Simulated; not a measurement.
# Sn4Si2Nb10, LDA: a self-consistent calculation at fixed positions

Program: an electronic-structure code (development build), plane waves with its own PAW datasets. The cell is a known structure type with other elements put in, at an estimated volume. It was generated, and needn't be a real material.

## Input

Lengths are in Å, energies in eV and positions fractional. Keys for the starting density, mixing and convergence are left out.

```yaml
crystal:
  lattice:
    - [0.0, 0.0, 5.166852]
    - [5.282625, -5.282625, 2.583426]
    - [5.282625, 5.282625, -2.583426]
  atoms:
    - { symbol: Sn, position: [0.668, 0.5, 0.836] }
    - { symbol: Sn, position: [0.168, 0.164, 0.5] }
    - { symbol: Sn, position: [0.332, 0.5, 0.164] }
    - { symbol: Sn, position: [0.832, 0.836, 0.5] }
    - { symbol: Si, position: [0.25, 0.0, 0.0] }
    - { symbol: Si, position: [0.75, 0.0, 0.0] }
    - { symbol: Nb, position: [0.75, 0.5, 0.5] }
    - { symbol: Nb, position: [0.25, 0.5, 0.5] }
    - { symbol: Nb, position: [0.2204, 0.852, 0.2928] }
    - { symbol: Nb, position: [0.0724, 0.7072, 0.852] }
    - { symbol: Nb, position: [0.7796, 0.148, 0.7072] }
    - { symbol: Nb, position: [0.9276, 0.2928, 0.148] }
    - { symbol: Nb, position: [0.2796, 0.2928, 0.852] }
    - { symbol: Nb, position: [0.4276, 0.852, 0.7072] }
    - { symbol: Nb, position: [0.7204, 0.7072, 0.148] }
    - { symbol: Nb, position: [0.5724, 0.148, 0.2928] }
kpoints:
  mp_grid: { grid: [4, 3, 3], shift: [0.5, 0.0, 0.0] }
magnetization:
  spin_polarized: false
scf:
  occupations: { method: fermi_dirac, width: 0.0241 }
  lower_state_search: "off"
hamiltonian:
  pseudopotentials: { kind: paw }
  xc: lda
basis:
  ecutwfc: 420
```

## Result

- Free energy: -69167.1330 eV per cell, -4322.9458 eV per atom (its zero depends on the PAW datasets)
- Energy extrapolated to zero smearing: -69167.1212 eV per cell
- Valence electrons: 194
- k-points at the start of the run: 12
- Spin: not polarised

Electrons near each atom are the smooth valence density's integral over a sphere (radii in Å: Sn 1.40, Si 1.40, Nb 1.40). The spheres may overlap, only waves up to 11 Å⁻¹ are summed, and the values aren't ionic charges.

| Atom | Electrons |
|---|---|
| Sn 1 | 12.72 |
| Sn 2 | 12.72 |
| Sn 3 | 12.72 |
| Sn 4 | 12.72 |
| Si 5 | 3.64 |
| Si 6 | 3.64 |
| Nb 7 | 11.57 |
| Nb 8 | 11.57 |
| Nb 9 | 11.35 |
| Nb 10 | 11.35 |
| Nb 11 | 11.35 |
| Nb 12 | 11.35 |
| Nb 13 | 11.35 |
| Nb 14 | 11.35 |
| Nb 15 | 11.35 |
| Nb 16 | 11.35 |

Long-wave Fourier components of the smooth valence density, as its integral over the cell times exp(-iG·r), in electrons:

| h k l | d, Å | Re | Im |
|---|---|---|---|
| 0 0 1 | 7.471 | -13.5 | 0.00 |
| 0 1 0 | 7.471 | -13.5 | 0.00 |
| 0 1 1 | 5.283 | -10.6 | 0.00 |
| 0 1 -1 | 5.283 | -10.6 | 0.00 |
| 0 0 2 | 3.735 | -7.87 | 0.00 |
| 0 2 0 | 3.735 | -7.87 | 0.00 |
| 1 0 1 | 3.487 | -8.03 | 0.00 |
| 1 0 -2 | 3.487 | 8.03 | 0.00 |
| 1 1 1 | 3.487 | 8.03 | 0.00 |
| 1 1 -2 | 3.487 | -8.03 | 0.00 |
| 1 2 0 | 3.487 | -8.03 | 0.00 |
| 1 2 -1 | 3.487 | 8.03 | 0.00 |
| 1 -1 0 | 3.487 | 8.03 | 0.00 |
| 1 -1 -1 | 3.487 | -8.03 | 0.00 |

This state isn't known to be the ground state.
